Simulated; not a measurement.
# O6Ba2MoAg, a composed functional: a self-consistent calculation at fixed positions

Program: an electronic-structure code (development build), plane waves with its own PAW datasets. The cell is a known structure type with other elements put in, then strained and with its atoms displaced. It was generated, and needn't be a real material.

## Input

Lengths are in Å, energies in eV and positions fractional. Keys for the starting density, mixing and convergence are left out.

```yaml
crystal:
  lattice:
    - [-0.078024, 4.14787, 3.950347]
    - [4.004849, -0.004358, 3.876681]
    - [4.060788, 4.130144, -0.060298]
  atoms:
    - { symbol: O, position: [0.734459, 0.226652, 0.269232] }
    - { symbol: O, position: [0.238333, 0.719706, 0.285431] }
    - { symbol: O, position: [0.262328, 0.752754, 0.733251] }
    - { symbol: O, position: [0.76049, 0.265565, 0.718452] }
    - { symbol: O, position: [0.229487, 0.240965, 0.768789] }
    - { symbol: O, position: [0.697195, 0.729865, 0.267494] }
    - { symbol: Ba, position: [0.235523, 0.260774, 0.208082] }
    - { symbol: Ba, position: [0.760404, 0.756145, 0.754224] }
    - { symbol: Mo, position: [0.462999, 0.533622, 0.503815] }
    - { symbol: Ag, position: [0.995523, 0.039162, 0.983322] }
kpoints:
  mp_grid: { grid: [2, 2, 2], shift: [0, 0, 0] }
magnetization:
  spin_polarized: false
scf:
  occupations: { method: fermi_dirac, width: 0.0281 }
hamiltonian:
  pseudopotentials: { kind: paw }
  xc:
    exchange: hjs_pbesol
    correlation: pbesol
    exx: { coeff: 0.219, omega: 0.154 }
basis:
  ecutwfc: 420
```

## Result

The hybrid ran on the mesh above. Its free energy and density were then corrected to a 4×4×4 mesh, by adding the change that a PBEsol run showed between the two meshes.

- Free energy: -27605.4102 eV per cell, -2760.5410 eV per atom (its zero depends on the PAW datasets)
- Valence electrons: 89
- k-points at the start of the run: 8
- Spin: not polarised

Electrons near each atom are the smooth valence density's integral over a sphere (radii in Å: O 0.95, Ba 1.40, Mo 1.40, Ag 1.40). The spheres may overlap, only waves up to 11 Å⁻¹ are summed, and the values aren't ionic charges.

| Atom | Electrons |
|---|---|
| O 1 | 5.69 |
| O 2 | 5.76 |
| O 3 | 5.77 |
| O 4 | 5.68 |
| O 5 | 5.88 |
| O 6 | 5.84 |
| Ba 7 | 7.41 |
| Ba 8 | 7.40 |
| Mo 9 | 13.95 |
| Ag 10 | 19.09 |

Long-wave Fourier components of the smooth valence density, as its integral over the cell times exp(-iG·r), in electrons:

| h k l | d, Å | Re | Im |
|---|---|---|---|
| 1 0 0 | 4.742 | 5.34 | -2.08 |
| 0 0 1 | 4.716 | 3.56 | 2.18 |
| 0 1 0 | 4.625 | 3.91 | -1.93 |
| 1 1 1 | 4.620 | 1.93 | -2.28 |
| 1 0 1 | 4.141 | 24.1 | 3.88 |
| 0 1 1 | 4.070 | 23.8 | -5.49 |
| 1 1 0 | 3.942 | 24.0 | -4.51 |
| 1 -1 0 | 2.910 | 15.7 | 8.94 |
| 1 1 2 | 2.895 | 16.5 | 0.90 |
| 1 0 -1 | 2.880 | 17.0 | -2.78 |
| 2 1 1 | 2.860 | 17.1 | -2.17 |
| 0 1 -1 | 2.851 | 16.2 | -8.15 |
| 1 2 1 | 2.785 | 15.7 | -8.42 |
| 2 0 1 | 2.495 | 2.40 | -1.70 |

This state isn't known to be the ground state.
